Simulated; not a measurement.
# Hf2Zn4, PBE: a self-consistent calculation at fixed positions

Program: an electronic-structure code (development build), plane waves with its own PAW datasets. The cell is disordered. It was generated, and needn't be a real material.

## Input

Lengths are in Å, energies in eV and positions fractional. Keys for the starting density, mixing and convergence are left out.

```yaml
crystal:
  lattice:
    - [4.454901, 0.845259, 0.054562]
    - [0.681143, 5.04892, -0.12212]
    - [-0.014963, 0.172715, 4.469984]
  atoms:
    - { symbol: Hf, position: [0.453396, 0.56235, 0.856581] }
    - { symbol: Hf, position: [0.962204, 0.973046, 0.19785] }
    - { symbol: Zn, position: [0.050495, 0.200975, 0.693999] }
    - { symbol: Zn, position: [0.780025, 0.554992, 0.367168] }
    - { symbol: Zn, position: [0.372298, 0.326466, 0.356789] }
    - { symbol: Zn, position: [0.592026, 0.017601, 0.738018] }
kpoints:
  mp_grid: { grid: [4, 4, 4], shift: [0.5, 0.5, 0.5] }
magnetization:
  spin_polarized: false
scf:
  occupations: { method: fermi_dirac }
  lower_state_search: "off"
hamiltonian:
  pseudopotentials: { kind: paw }
  xc: pbe
basis:
  ecutwfc: 420
```

## Result

- Free energy: -44716.2861 eV per cell, -7452.7143 eV per atom (its zero depends on the PAW datasets)
- Energy extrapolated to zero smearing: -44716.2210 eV per cell
- Valence electrons: 100
- k-points at the start of the run: 32
- Spin: not polarised

Electrons near each atom are the smooth valence density's integral over a sphere (radii in Å: Hf 1.40, Zn 1.40). The spheres may overlap, only waves up to 11 Å⁻¹ are summed, and the values aren't ionic charges.

| Atom | Electrons |
|---|---|
| Hf 1 | 24.15 |
| Hf 2 | 24.09 |
| Zn 3 | 11.85 |
| Zn 4 | 11.68 |
| Zn 5 | 11.81 |
| Zn 6 | 11.75 |

Long-wave Fourier components of the smooth valence density, as its integral over the cell times exp(-iG·r), in electrons:

| h k l | d, Å | Re | Im |
|---|---|---|---|
| 0 1 0 | 4.835 | 0.25 | -4.56 |
| 0 0 1 | 4.473 | 2.90 | 0.69 |
| 1 0 0 | 4.303 | -3.64 | 3.89 |
| 1 1 0 | 3.879 | 23.0 | 3.31 |
| 0 1 1 | 3.299 | 4.28 | 1.47 |
| 0 1 -1 | 3.268 | -0.56 | 20.9 |
| 1 0 1 | 3.120 | 2.58 | -28.8 |
| 1 0 -1 | 3.082 | -11.8 | 22.5 |
| 1 1 1 | 2.958 | 32.0 | 0.72 |
| 1 1 -1 | 2.904 | 9.42 | 6.28 |
| 1 -1 0 | 2.805 | 35.9 | 11.5 |
| 1 2 0 | 2.466 | 0.16 | 21.8 |
| 0 2 0 | 2.418 | 26.8 | -9.98 |
| 1 -1 1 | 2.379 | -16.4 | -3.77 |

This state isn't known to be the ground state.
